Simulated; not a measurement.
# ZnTb, r2SCAN: a self-consistent calculation at fixed positions

Program: an electronic-structure code (development build), plane waves with its own PAW datasets. The cell matches entry 1540130 of the Crystallography Open Database, at 0.975 times its volume per atom.

## Input

Lengths are in Å, energies in eV and positions fractional. Keys for the starting density, mixing and convergence are left out.

```yaml
crystal:
  lattice:
    - [3.545296, 0.0, 0.0]
    - [0.0, 3.545296, 0.0]
    - [0.0, 0.0, 3.545296]
  atoms:
    - { symbol: Zn, position: [0.5, 0.5, 0.5] }
    - { symbol: Tb, position: [0.0, 0.0, 0.0] }
kpoints:
  mp_grid: { grid: [5, 5, 5], shift: [0.5, 0.5, 0.5] }
magnetization:
  spin_polarized: false
scf:
  occupations: { method: fermi_dirac, width: 0.0109 }
  lower_state_search: standard
hamiltonian:
  pseudopotentials: { kind: paw }
  xc: r2scan
basis:
  ecutwfc: 500
```

## Result

- Free energy: -13277.7470 eV per cell, -6638.8735 eV per atom (its zero depends on the PAW datasets)
- Energy extrapolated to zero smearing: -13277.7451 eV per cell
- Valence electrons: 31
- k-points at the start of the run: 63 (the crystal's symmetry wasn't imposed)
- Spin: not polarised

Electrons near each atom are the smooth valence density's integral over a sphere (radii in Å: Zn 1.40, Tb 1.40). The spheres may overlap, only waves up to 11 Å⁻¹ are summed, and the values aren't ionic charges.

| Atom | Electrons |
|---|---|
| Zn 1 | 11.34 |
| Tb 2 | 16.87 |

Long-wave Fourier components of the smooth valence density, as its integral over the cell times exp(-iG·r), in electrons:

| h k l | d, Å | Re | Im |
|---|---|---|---|
| 0 0 1 | 3.545 | 3.73 | 0.00 |
| 0 1 0 | 3.545 | 3.73 | 0.00 |
| 1 0 0 | 3.545 | 3.73 | 0.00 |
| 0 1 1 | 2.507 | 17.5 | 0.00 |
| 0 1 -1 | 2.507 | 17.5 | 0.00 |
| 1 0 1 | 2.507 | 17.5 | 0.00 |
| 1 0 -1 | 2.507 | 17.5 | 0.00 |
| 1 1 0 | 2.507 | 17.5 | 0.00 |
| 1 -1 0 | 2.507 | 17.5 | 0.00 |
| 1 1 1 | 2.047 | 1.61 | 0.00 |
| 1 1 -1 | 2.047 | 1.61 | 0.00 |
| 1 -1 1 | 2.047 | 1.61 | 0.00 |
| 1 -1 -1 | 2.047 | 1.61 | 0.00 |
| 0 0 2 | 1.773 | 12.1 | 0.00 |

This state isn't known to be the ground state.
